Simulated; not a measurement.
# Tm2Ge4, a composed functional: a self-consistent calculation at fixed positions

Program: an electronic-structure code (development build), plane waves with its own PAW datasets. The cell is strained, with displaced atoms. It was generated, and needn't be a real material.

## Input

Lengths are in Å, energies in eV and positions fractional. Keys for the starting density, mixing and convergence are left out.

```yaml
crystal:
  lattice:
    - [3.993364, -0.00023, 0.000126]
    - [1.997135, -7.852015, -0.003978]
    - [-0.000122, -0.001985, -3.856418]
  atoms:
    - { symbol: Tm, position: [0.12058, 0.835769, 0.763835] }
    - { symbol: Tm, position: [0.853731, 0.191065, 0.343807] }
    - { symbol: Ge, position: [0.744849, 0.473519, 0.704138] }
    - { symbol: Ge, position: [0.179311, 0.478552, 0.263716] }
    - { symbol: Ge, position: [0.433562, 0.13786, 0.785702] }
    - { symbol: Ge, position: [0.680468, 0.843458, 0.267989] }
kpoints:
  mp_grid: { grid: [5, 3, 5], shift: [0.0, 0.0, 0.5] }
magnetization:
  spin_polarized: false
scf:
  occupations: { method: fermi_dirac }
  lower_state_search: "off"
hamiltonian:
  pseudopotentials: { kind: paw }
  xc: { exchange: b88, correlation: lda }
basis:
  ecutwfc: 420
```

## Result

- Free energy: -43412.9316 eV per cell, -7235.4886 eV per atom (its zero depends on the PAW datasets)
- Energy extrapolated to zero smearing: -43412.6159 eV per cell
- Valence electrons: 102
- k-points at the start of the run: 38
- Spin: not polarised

Electrons near each atom are the smooth valence density's integral over a sphere (radii in Å: Tm 1.40, Ge 1.40). The spheres may overlap, only waves up to 11 Å⁻¹ are summed, and the values aren't ionic charges.

| Atom | Electrons |
|---|---|
| Tm 1 | 21.12 |
| Tm 2 | 21.21 |
| Ge 3 | 12.96 |
| Ge 4 | 12.92 |
| Ge 5 | 13.14 |
| Ge 6 | 13.13 |

Long-wave Fourier components of the smooth valence density, as the integral over the cell of the density times exp(-iG·r), in electrons:

| h k l | d, Å | Re | Im |
|---|---|---|---|
| 0 1 0 | 7.852 | 8.67 | -4.60 |
| 0 2 0 | 3.926 | -6.90 | 9.58 |
| 1 1 0 | 3.870 | 9.82 | 4.75 |
| 1 0 0 | 3.870 | 13.5 | 8.61 |
| 0 0 1 | 3.856 | -11.3 | 2.33 |
| 0 1 1 | 3.463 | -8.96 | 12.9 |
| 0 1 -1 | 3.460 | 13.0 | 3.10 |
| 1 2 0 | 3.175 | -0.59 | 3.60 |
| 1 -1 0 | 3.175 | -14.0 | -3.40 |
| 0 2 1 | 2.753 | -2.18 | 6.40 |
| 0 2 -1 | 2.750 | 7.01 | -1.05 |
| 1 0 -1 | 2.732 | -20.6 | -5.89 |
| 1 1 1 | 2.732 | -1.30 | 15.3 |
| 1 1 -1 | 2.732 | -13.9 | -4.80 |

This state isn't known to be the ground state. Spin polarisation was switched off, and a magnetic state may lie much lower.
